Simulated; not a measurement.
# Ga18N17C, PBE: a self-consistent calculation at fixed positions

Program: an electronic-structure code (development build), plane waves with its own PAW datasets. The cell is a crystal's, with a point defect. It was generated, and needn't be a real material.

## Input

Lengths are in Å, energies in eV and positions fractional. Keys for the starting density, mixing and convergence are left out.

```yaml
crystal:
  lattice:
    - [9.69168656, 0.0, 0.0]
    - [-4.84584328, 8.39324676, 0.0]
    - [0.0, 0.0, 5.21735793]
  atoms:
    - { symbol: Ga, position: [0.111111111, 0.888888889, 0.0] }
    - { symbol: Ga, position: [0.111111111, 0.222222222, 0.0] }
    - { symbol: Ga, position: [0.109897275, 0.554948638, 0.999339067] }
    - { symbol: Ga, position: [0.444444444, 0.888888889, 0.0] }
    - { symbol: Ga, position: [0.444444444, 0.222222222, 0.0] }
    - { symbol: Ga, position: [0.444444444, 0.555555556, 0.0] }
    - { symbol: Ga, position: [0.777777778, 0.888888889, 0.0] }
    - { symbol: Ga, position: [0.778384696, 0.223436058, 0.999339067] }
    - { symbol: Ga, position: [0.778384696, 0.554948638, 0.999339067] }
    - { symbol: Ga, position: [0.222222222, 0.777777778, 0.5] }
    - { symbol: Ga, position: [0.222222222, 0.111111111, 0.5] }
    - { symbol: Ga, position: [0.222222222, 0.444444444, 0.5] }
    - { symbol: Ga, position: [0.555555556, 0.777777778, 0.5] }
    - { symbol: Ga, position: [0.555555556, 0.111111111, 0.5] }
    - { symbol: Ga, position: [0.555555556, 0.444444444, 0.5] }
    - { symbol: Ga, position: [0.888888889, 0.777777778, 0.5] }
    - { symbol: Ga, position: [0.888888889, 0.111111111, 0.5] }
    - { symbol: Ga, position: [0.888888889, 0.444444444, 0.502061537] }
    - { symbol: "N", position: [0.111111111, 0.888888889, 0.379] }
    - { symbol: "N", position: [0.111111111, 0.222222222, 0.379] }
    - { symbol: "N", position: [0.111111111, 0.555555556, 0.379] }
    - { symbol: "N", position: [0.444444444, 0.888888889, 0.379] }
    - { symbol: "N", position: [0.444444444, 0.222222222, 0.379] }
    - { symbol: "N", position: [0.444444444, 0.555555556, 0.379] }
    - { symbol: "N", position: [0.777777778, 0.888888889, 0.379] }
    - { symbol: "N", position: [0.777777778, 0.222222222, 0.379] }
    - { symbol: "N", position: [0.777777778, 0.555555556, 0.379] }
    - { symbol: "N", position: [0.222222222, 0.777777778, 0.879] }
    - { symbol: "N", position: [0.222222222, 0.111111111, 0.879] }
    - { symbol: "N", position: [0.222222222, 0.444444444, 0.879] }
    - { symbol: "N", position: [0.555555556, 0.777777778, 0.879] }
    - { symbol: "N", position: [0.555555556, 0.111111111, 0.879] }
    - { symbol: "N", position: [0.555555556, 0.444444444, 0.879] }
    - { symbol: "N", position: [0.888888889, 0.777777778, 0.879] }
    - { symbol: "N", position: [0.888888889, 0.111111111, 0.879] }
    - { symbol: C, position: [0.888888889, 0.444444444, 0.879], spin: 1.0 }
kpoints:
  mp_grid: { grid: [2, 2, 4], shift: [0.0, 0.0, 0.0] }
magnetization:
  spin_polarized: true
scf:
  occupations: { method: fermi_dirac }
hamiltonian:
  pseudopotentials: { kind: paw }
  xc: pbe
basis:
  ecutwfc: 420
```

## Result

- Free energy: -74886.0706 eV per cell, -2080.1686 eV per atom (its zero depends on the PAW datasets)
- Energy extrapolated to zero smearing: -74885.9860 eV per cell
- Valence electrons: 323
- k-points at the start of the run: 6
- Spin: collinear, with every site's spin moment under 0.01 μB

Electrons near each atom are the smooth valence density's integral over a sphere (radii in Å: Ga 1.40, N 1.02, C 1.06). The spheres may overlap, only waves up to 11 Å⁻¹ are summed, and the values aren't ionic charges.

| Atom | Electrons |
|---|---|
| Ga 1 | 12.81 |
| Ga 2 | 12.81 |
| Ga 3 | 12.85 |
| Ga 4 | 12.81 |
| Ga 5 | 12.81 |
| Ga 6 | 12.81 |
| Ga 7 | 12.81 |
| Ga 8 | 12.85 |
| Ga 9 | 12.85 |
| Ga 10 | 12.81 |
| Ga 11 | 12.81 |
| Ga 12 | 12.81 |
| Ga 13 | 12.81 |
| Ga 14 | 12.81 |
| Ga 15 | 12.81 |
| Ga 16 | 12.81 |
| Ga 17 | 12.81 |
| Ga 18 | 12.85 |
| N 19 | 4.97 |
| N 20 | 4.97 |
| N 21 | 4.96 |
| N 22 | 4.97 |
| N 23 | 4.97 |
| N 24 | 4.97 |
| N 25 | 4.97 |
| N 26 | 4.96 |
| N 27 | 4.96 |
| N 28 | 4.96 |
| N 29 | 4.97 |
| N 30 | 4.96 |
| N 31 | 4.97 |
| N 32 | 4.96 |
| N 33 | 4.96 |
| N 34 | 4.96 |
| N 35 | 4.96 |
| C 36 | 3.94 |

Long-wave Fourier components of the smooth valence density, as its integral over the cell times exp(-iG·r), in electrons:

| h k l | d, Å | Re | Im |
|---|---|---|---|
| 0 1 0 | 8.393 | 0.76 | 0.22 |
| 1 0 0 | 8.393 | -0.57 | -0.55 |
| 1 -1 0 | 8.393 | 0.76 | 0.22 |
| 0 0 1 | 5.217 | -0.67 | -0.36 |
| 1 1 0 | 4.846 | 0.36 | 0.63 |
| 1 -2 0 | 4.846 | -0.72 | 0.00 |
| 2 -1 0 | 4.846 | 0.36 | 0.63 |
| 0 1 1 | 4.431 | 0.37 | 0.56 |
| 0 1 -1 | 4.431 | 0.70 | -0.27 |
| 1 0 1 | 4.431 | -0.12 | -0.74 |
| 1 0 -1 | 4.431 | -0.67 | -0.04 |
| 1 -1 1 | 4.431 | 0.37 | 0.56 |
| 1 -1 -1 | 4.431 | 0.70 | -0.27 |
| 0 2 0 | 4.197 | -0.67 | -0.35 |

This state isn't known to be the ground state.
